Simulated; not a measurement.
# Al2W2O8, PBE +U: a self-consistent calculation at fixed positions

Program: an electronic-structure code (development build), plane waves with its own PAW datasets. The cell is strained, with displaced atoms. It was generated, and needn't be a real material.

## Input

Lengths are in Å, energies in eV and positions fractional. Keys for the starting density, mixing and convergence are left out.

```yaml
crystal:
  lattice:
    - [4.546824, 2.887337, 0.025184]
    - [4.502151, -2.816322, 0.051468]
    - [0.142699, 0.022325, -4.504597]
  atoms:
    - { symbol: Al, position: [0.249382, 0.269965, 0.497352] }
    - { symbol: Al, position: [0.752719, 0.734688, 0.492894] }
    - { symbol: W, position: [0.778228, 0.22352, 0.988307] }
    - { symbol: W, position: [0.228035, 0.779652, 0.001345] }
    - { symbol: O, position: [0.395683, 0.905843, 0.675479] }
    - { symbol: O, position: [0.11333, 0.597406, 0.297878] }
    - { symbol: O, position: [0.586464, 0.116277, 0.27245] }
    - { symbol: O, position: [0.884429, 0.383037, 0.700599] }
    - { symbol: O, position: [0.11948, 0.126895, 0.206234] }
    - { symbol: O, position: [0.883518, 0.866382, 0.787383] }
    - { symbol: O, position: [0.407281, 0.398406, 0.808347] }
    - { symbol: O, position: [0.574931, 0.586086, 0.200205] }
kpoints:
  mp_grid: { grid: [4, 4, 4], shift: [0.0, 0.0, 0.5] }
magnetization:
  spin_polarized: true
scf:
  occupations: { method: fermi_dirac }
hamiltonian:
  pseudopotentials: { kind: paw }
  xc: pbe
  hubbard:
    projectors: all-electron-ortho-atomic
    sites: [{ species: W, l: d, u_eff: 3.36 }]
basis:
  ecutwfc: 420
```

## Result

- Free energy: -26384.5868 eV per cell, -2198.7156 eV per atom (its zero depends on the PAW datasets)
- Energy extrapolated to zero smearing: -26384.5867 eV per cell
- Valence electrons: 82
- k-points at the start of the run: 32
- Spin: collinear, with every site's spin moment under 0.01 μB

Electrons near each atom are the smooth valence density's integral over a sphere (radii in Å: Al 1.40, W 1.40, O 0.95). The spheres may overlap, only waves up to 11 Å⁻¹ are summed, and the values aren't ionic charges.

| Atom | Electrons |
|---|---|
| Al 1 | 3.97 |
| Al 2 | 3.53 |
| W 3 | 13.90 |
| W 4 | 13.46 |
| O 5 | 5.85 |
| O 6 | 5.92 |
| O 7 | 5.87 |
| O 8 | 5.97 |
| O 9 | 5.91 |
| O 10 | 5.89 |
| O 11 | 5.85 |
| O 12 | 5.86 |

Long-wave Fourier components of the smooth valence density, as its integral over the cell times exp(-iG·r), in electrons:

| h k l | d, Å | Re | Im |
|---|---|---|---|
| 1 0 0 | 4.858 | 1.05 | -1.14 |
| 0 1 0 | 4.791 | 1.83 | -1.46 |
| 1 1 0 | 4.523 | 17.0 | -0.07 |
| 0 0 1 | 4.505 | 17.2 | -0.01 |
| 1 0 1 | 3.338 | -1.54 | 1.60 |
| 0 1 1 | 3.289 | 0.95 | -0.32 |
| 0 1 -1 | 3.275 | 2.87 | -1.66 |
| 1 0 -1 | 3.270 | 4.94 | -0.61 |
| 1 1 1 | 3.229 | 19.4 | 1.36 |
| 1 1 -1 | 3.156 | 18.6 | 0.92 |
| 1 -1 0 | 2.852 | -12.0 | -0.68 |
| 2 1 0 | 2.683 | -1.15 | 0.27 |
| 1 2 0 | 2.649 | -3.34 | -0.92 |
| 2 0 0 | 2.429 | -2.29 | 1.16 |

This state isn't known to be the ground state.
